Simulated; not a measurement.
# BaB6, PBE: a self-consistent calculation at fixed positions

Program: an electronic-structure code (development build), plane waves with its own PAW datasets. The cell is strained, with displaced atoms. It was generated, and needn't be a real material.

## Input

Lengths are in Å, energies in eV and positions fractional. Keys for the starting density, mixing and convergence are left out.

```yaml
crystal:
  lattice:
    - [4.368858, 0.011506, 0.010283]
    - [0.011506, 4.370221, -0.004897]
    - [0.010283, -0.004897, 4.386986]
  atoms:
    - { symbol: Ba, position: [0.01483, 0.994701, 0.002393] }
    - { symbol: B, position: [0.194601, 0.484543, 0.51804] }
    - { symbol: B, position: [0.511842, 0.212822, 0.4834] }
    - { symbol: B, position: [0.786803, 0.489633, 0.488443] }
    - { symbol: B, position: [0.519678, 0.794122, 0.493703] }
    - { symbol: B, position: [0.487523, 0.486892, 0.205463] }
    - { symbol: B, position: [0.4878, 0.49165, 0.802767] }
kpoints:
  mp_grid: { grid: [4, 4, 4], shift: [0.0, 0.0, 0.5] }
magnetization:
  spin_polarized: false
scf:
  occupations: { method: methfessel_paxton, width: 0.0314 }
  lower_state_search: "off"
hamiltonian:
  pseudopotentials: { kind: paw }
  xc: pbe
basis:
  ecutwfc: 420
```

## Result

- Free energy: -6887.5394 eV per cell, -983.9342 eV per atom (its zero depends on the PAW datasets)
- Energy extrapolated to zero smearing: -6887.5394 eV per cell
- Valence electrons: 28
- k-points at the start of the run: 32
- Spin: not polarised

Electrons near each atom are the smooth valence density's integral over a sphere (radii in Å: Ba 1.40, B 1.15). The spheres may overlap, only waves up to 11 Å⁻¹ are summed, and the values aren't ionic charges.

| Atom | Electrons |
|---|---|
| Ba 1 | 7.40 |
| B 2 | 3.17 |
| B 3 | 3.38 |
| B 4 | 3.36 |
| B 5 | 3.13 |
| B 6 | 3.32 |
| B 7 | 3.18 |

Long-wave Fourier components of the smooth valence density, as its integral over the cell times exp(-iG·r), in electrons:

| h k l | d, Å | Re | Im |
|---|---|---|---|
| 0 0 1 | 4.387 | -1.42 | -0.35 |
| 0 1 0 | 4.370 | -1.62 | -0.47 |
| 1 0 0 | 4.369 | -1.50 | -0.38 |
| 1 0 1 | 3.103 | 5.06 | -0.56 |
| 0 1 -1 | 3.100 | 5.03 | 0.48 |
| 1 1 0 | 3.098 | 4.83 | 0.22 |
| 0 1 1 | 3.093 | 4.76 | 0.18 |
| 1 0 -1 | 3.088 | 4.50 | -1.04 |
| 1 -1 0 | 3.082 | 4.99 | -0.37 |
| 1 1 1 | 2.533 | 4.15 | -0.09 |
| 1 1 -1 | 2.529 | 4.30 | 0.04 |
| 1 -1 1 | 2.527 | 3.75 | -0.32 |
| 1 -1 -1 | 2.516 | 4.30 | -0.25 |
| 0 0 2 | 2.193 | 3.03 | 0.18 |

This state isn't known to be the ground state.
